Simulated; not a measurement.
# Rb4O12Cl4, r2SCAN: a self-consistent calculation at fixed positions

Program: an electronic-structure code (development build), plane waves with its own PAW datasets. The cell is strained, with displaced atoms. It was generated, and needn't be a real material.

## Input

Lengths are in Å, energies in eV and positions fractional. Keys for the starting density, mixing and convergence are left out.

```yaml
crystal:
  lattice:
    - [9.469803, 1.707538, 2.691796]
    - [-6.365165, 3.555714, 5.467104]
    - [0.010963, -3.438728, 2.670293]
  atoms:
    - { symbol: Rb, position: [0.999396, 0.001412, 0.006294] }
    - { symbol: Rb, position: [0.000642, 0.499806, 0.017323] }
    - { symbol: Rb, position: [0.496162, 0.748684, 0.991724] }
    - { symbol: Rb, position: [0.493107, 0.246484, 0.999589] }
    - { symbol: O, position: [0.261132, 0.689613, 0.535207] }
    - { symbol: O, position: [0.266163, 0.200304, 0.525822] }
    - { symbol: O, position: [0.762417, 0.948303, 0.526821] }
    - { symbol: O, position: [0.759898, 0.443913, 0.526475] }
    - { symbol: O, position: [0.260217, 0.392983, 0.144541] }
    - { symbol: O, position: [0.256418, 0.896917, 0.145679] }
    - { symbol: O, position: [0.758621, 0.142201, 0.150269] }
    - { symbol: O, position: [0.765094, 0.640189, 0.135014] }
    - { symbol: O, position: [0.066612, 0.295292, 0.520366] }
    - { symbol: O, position: [0.065806, 0.795791, 0.529819] }
    - { symbol: O, position: [0.566017, 0.048394, 0.519076] }
    - { symbol: O, position: [0.571019, 0.547507, 0.530382] }
    - { symbol: Cl, position: [0.237192, 0.349837, 0.45334] }
    - { symbol: Cl, position: [0.23978, 0.852409, 0.458778] }
    - { symbol: Cl, position: [0.737313, 0.100089, 0.472058] }
    - { symbol: Cl, position: [0.731112, 0.592535, 0.463466] }
kpoints:
  mp_grid: { grid: [2, 3, 4], shift: [0.5, 0.0, 0.0] }
magnetization:
  spin_polarized: false
scf:
  occupations: { method: methfessel_paxton, width: 0.2834 }
  lower_state_search: "off"
hamiltonian:
  pseudopotentials: { kind: paw }
  xc: r2scan
basis:
  ecutwfc: 500
```

## Result

- Free energy: -24252.4001 eV per cell, -1212.6200 eV per atom (its zero depends on the PAW datasets)
- Energy extrapolated to zero smearing: -24252.4001 eV per cell
- Valence electrons: 136
- k-points at the start of the run: 12
- Spin: not polarised

Electrons near each atom are the smooth valence density's integral over a sphere (radii in Å: Rb 1.40, O 0.95, Cl 1.28). The spheres may overlap, only waves up to 11 Å⁻¹ are summed, and the values aren't ionic charges.

| Atom | Electrons |
|---|---|
| Rb 1 | 7.45 |
| Rb 2 | 7.45 |
| Rb 3 | 7.45 |
| Rb 4 | 7.45 |
| O 5 | 5.73 |
| O 6 | 5.84 |
| O 7 | 5.86 |
| O 8 | 5.86 |
| O 9 | 6.14 |
| O 10 | 6.08 |
| O 11 | 6.03 |
| O 12 | 5.96 |
| O 13 | 5.79 |
| O 14 | 5.74 |
| O 15 | 5.79 |
| O 16 | 5.92 |
| Cl 17 | 9.21 |
| Cl 18 | 8.70 |
| Cl 19 | 8.95 |
| Cl 20 | 9.11 |

Long-wave Fourier components of the smooth valence density, as its integral over the cell times exp(-iG·r), in electrons:

| h k l | d, Å | Re | Im |
|---|---|---|---|
| 1 0 0 | 8.985 | -0.13 | -0.38 |
| 0 1 0 | 8.185 | -0.27 | -0.84 |
| 1 -1 0 | 8.047 | 0.02 | -0.32 |
| 1 1 0 | 5.052 | -0.08 | 0.27 |
| 2 -1 0 | 4.955 | 0.24 | -0.06 |
| 1 -2 0 | 4.548 | -21.3 | 13.1 |
| 2 0 0 | 4.492 | -22.1 | -12.2 |
| 0 0 1 | 4.338 | -22.8 | -14.0 |
| 0 2 0 | 4.093 | 0.86 | -0.78 |
| 2 -2 0 | 4.024 | -1.34 | -0.76 |
| 1 0 1 | 4.008 | 0.02 | -1.82 |
| 0 1 1 | 3.966 | -1.21 | 0.74 |
| 1 -1 -1 | 3.853 | 0.62 | -0.80 |
| 1 0 -1 | 3.811 | 0.89 | 0.77 |

This state isn't known to be the ground state.
